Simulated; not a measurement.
# Sn2S2Ni3, a composed functional: a self-consistent calculation at fixed positions

Program: an electronic-structure code (development build), plane waves with its own PAW datasets. The cell is strained, with displaced atoms. It was generated, and needn't be a real material.

## Input

Lengths are in Å, energies in eV and positions fractional. Keys for the starting density, mixing and convergence are left out.

```yaml
crystal:
  lattice:
    - [5.293557, 0.061707, -0.044464]
    - [2.64599, 4.689289, 0.011116]
    - [2.573259, 1.592796, 4.51419]
  atoms:
    - { symbol: Sn, position: [0.499136, 0.503436, 0.497851] }
    - { symbol: S, position: [0.212603, 0.226551, 0.213926] }
    - { symbol: S, position: [0.785884, 0.789542, 0.787139] }
    - { symbol: Sn, position: [0.986247, 0.000179, 0.005723] }
    - { symbol: Ni, position: [0.007104, 0.499256, 0.495365] }
    - { symbol: Ni, position: [0.505405, 0.989794, 0.502053] }
    - { symbol: Ni, position: [0.493782, 0.506145, 0.009842] }
kpoints:
  mp_grid: { grid: [4, 4, 4], shift: [0.5, 0.5, 0.5] }
magnetization:
  spin_polarized: false
scf:
  occupations: { method: gaussian, width: 0.0891 }
  lower_state_search: "off"
hamiltonian:
  pseudopotentials: { kind: paw }
  xc: { exchange: r2scan, correlation: pbesol }
basis:
  ecutwfc: 500
```

## Result

- Free energy: -31464.5254 eV per cell, -4494.9322 eV per atom (its zero depends on the PAW datasets)
- Energy extrapolated to zero smearing: -31464.5183 eV per cell
- Valence electrons: 94
- k-points at the start of the run: 32
- Spin: not polarised

Electrons near each atom are the smooth valence density's integral over a sphere (radii in Å: Sn 1.40, S 1.32, Ni 1.38). The spheres may overlap, only waves up to 11 Å⁻¹ are summed, and the values aren't ionic charges.

| Atom | Electrons |
|---|---|
| Sn 1 | 12.24 |
| S 2 | 5.62 |
| S 3 | 5.58 |
| Sn 4 | 12.25 |
| Ni 5 | 18.04 |
| Ni 6 | 18.09 |
| Ni 7 | 18.03 |

Long-wave Fourier components of the smooth valence density, as its integral over the cell times exp(-iG·r), in electrons:

| h k l | d, Å | Re | Im |
|---|---|---|---|
| 0 0 1 | 4.524 | -13.9 | -1.77 |
| 0 1 0 | 4.393 | -14.1 | 1.67 |
| 1 0 0 | 4.373 | -13.8 | 0.07 |
| 1 1 1 | 4.355 | 41.9 | -0.07 |
| 0 1 1 | 3.857 | -2.12 | 1.16 |
| 1 1 0 | 3.852 | -2.21 | 1.12 |
| 1 0 1 | 3.751 | -2.13 | 0.53 |
| 1 0 -1 | 2.761 | 6.44 | 0.25 |
| 0 1 -1 | 2.730 | 6.24 | -1.86 |
| 1 1 2 | 2.714 | 4.44 | -1.90 |
| 1 2 1 | 2.692 | 4.55 | 2.31 |
| 1 -1 0 | 2.665 | 5.83 | 3.97 |
| 2 1 1 | 2.646 | 4.13 | 0.68 |
| 1 1 -1 | 2.358 | 36.1 | 1.37 |

This state isn't known to be the ground state.
